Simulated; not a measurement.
# LiRhF6, r2SCAN with spin-orbit coupling: a self-consistent calculation at fixed positions

Program: an electronic-structure code (development build), plane waves with its own PAW datasets. The cell matches entry 1531406 of the Crystallography Open Database, at 1.012 times its volume per atom.

## Input

Lengths are in Å, energies in eV and positions fractional. Keys for the starting density, mixing and convergence are left out.

```yaml
crystal:
  lattice:
    - [2.519793, 4.364407, 0.0]
    - [-2.519793, 4.364407, 0.0]
    - [0.0, -2.909604, 4.537072]
  atoms:
    - { symbol: Li, position: [0.5, 0.5, 0.5] }
    - { symbol: Rh, position: [0.0, 0.0, 0.0], spin: 1, spin_axis: [0.0, -0.53983, 0.84178] }
    - { symbol: F, position: [0.2352, 0.8902, 0.7615] }
    - { symbol: F, position: [0.6361, 0.2352, 0.7615] }
    - { symbol: F, position: [0.8902, 0.6361, 0.7615] }
    - { symbol: F, position: [0.7648, 0.1098, 0.2385] }
    - { symbol: F, position: [0.3639, 0.7648, 0.2385] }
    - { symbol: F, position: [0.1098, 0.3639, 0.2385] }
kpoints:
  mp_grid: { grid: [4, 4, 4], shift: [0.0, 0.0, 0.0] }
magnetization:
  noncollinear: true
  spin_orbit: true
scf:
  occupations: { method: fermi_dirac }
hamiltonian:
  pseudopotentials: { kind: paw_fr }
  xc: r2scan
basis:
  ecutwfc: 500
```

## Result

- Free energy: -11470.5816 eV per cell, -1433.8227 eV per atom (its zero depends on the PAW datasets)
- Energy extrapolated to zero smearing: -11470.5101 eV per cell
- Valence electrons: 62
- k-points at the start of the run: 36
- Spin: spinor wavefunctions
- Total spin moment of the cell: about (0.0, -1.1, 1.7) μB

Electrons near each atom are the smooth valence density's integral over a sphere (radii in Å: Li 1.40, Rh 1.40, F 0.96). The spheres may overlap, only waves up to 11 Å⁻¹ are summed, and the values aren't ionic charges. The spin moments are the program's own, under a smooth weight round each atom that overlaps its neighbours', so an atom can show some of a neighbour's spin and they needn't add up to the total.

| Atom | Electrons | Spin moment (x, y, z), μB |
|---|---|---|
| Li 1 | 3.19 | 0.00, -0.01, 0.02 |
| Rh 2 | 17.37 | 0.00, -0.60, 0.94 |
| F 3 | 6.71 | 0.00, -0.11, 0.17 |
| F 4 | 6.71 | 0.00, -0.11, 0.17 |
| F 5 | 6.71 | 0.00, -0.11, 0.17 |
| F 6 | 6.71 | 0.00, -0.11, 0.17 |
| F 7 | 6.71 | 0.00, -0.11, 0.17 |
| F 8 | 6.71 | 0.00, -0.11, 0.17 |

Long-wave Fourier components of the smooth valence density, as its integral over the cell times exp(-iG·r), in electrons:

| h k l | d, Å | Re | Im |
|---|---|---|---|
| 0 0 1 | 4.537 | 13.7 | 0.00 |
| 0 1 0 | 4.156 | 13.1 | 0.00 |
| 1 0 0 | 4.156 | 13.1 | 0.00 |
| 1 1 -1 | 4.156 | 13.1 | 0.00 |
| 0 1 -1 | 3.674 | 18.6 | 0.00 |
| 1 0 -1 | 3.674 | 18.6 | 0.00 |
| 1 1 0 | 3.674 | 18.6 | 0.00 |
| 0 1 1 | 2.683 | 7.19 | 0.00 |
| 1 0 1 | 2.683 | 7.19 | 0.00 |
| 1 1 -2 | 2.683 | 7.19 | 0.00 |
| 1 -1 0 | 2.520 | -3.17 | 0.00 |
| 1 2 -1 | 2.520 | -3.17 | 0.00 |
| 2 1 -1 | 2.520 | -3.17 | 0.00 |
| 0 1 -2 | 2.310 | 5.05 | 0.00 |

This state isn't known to be the ground state.
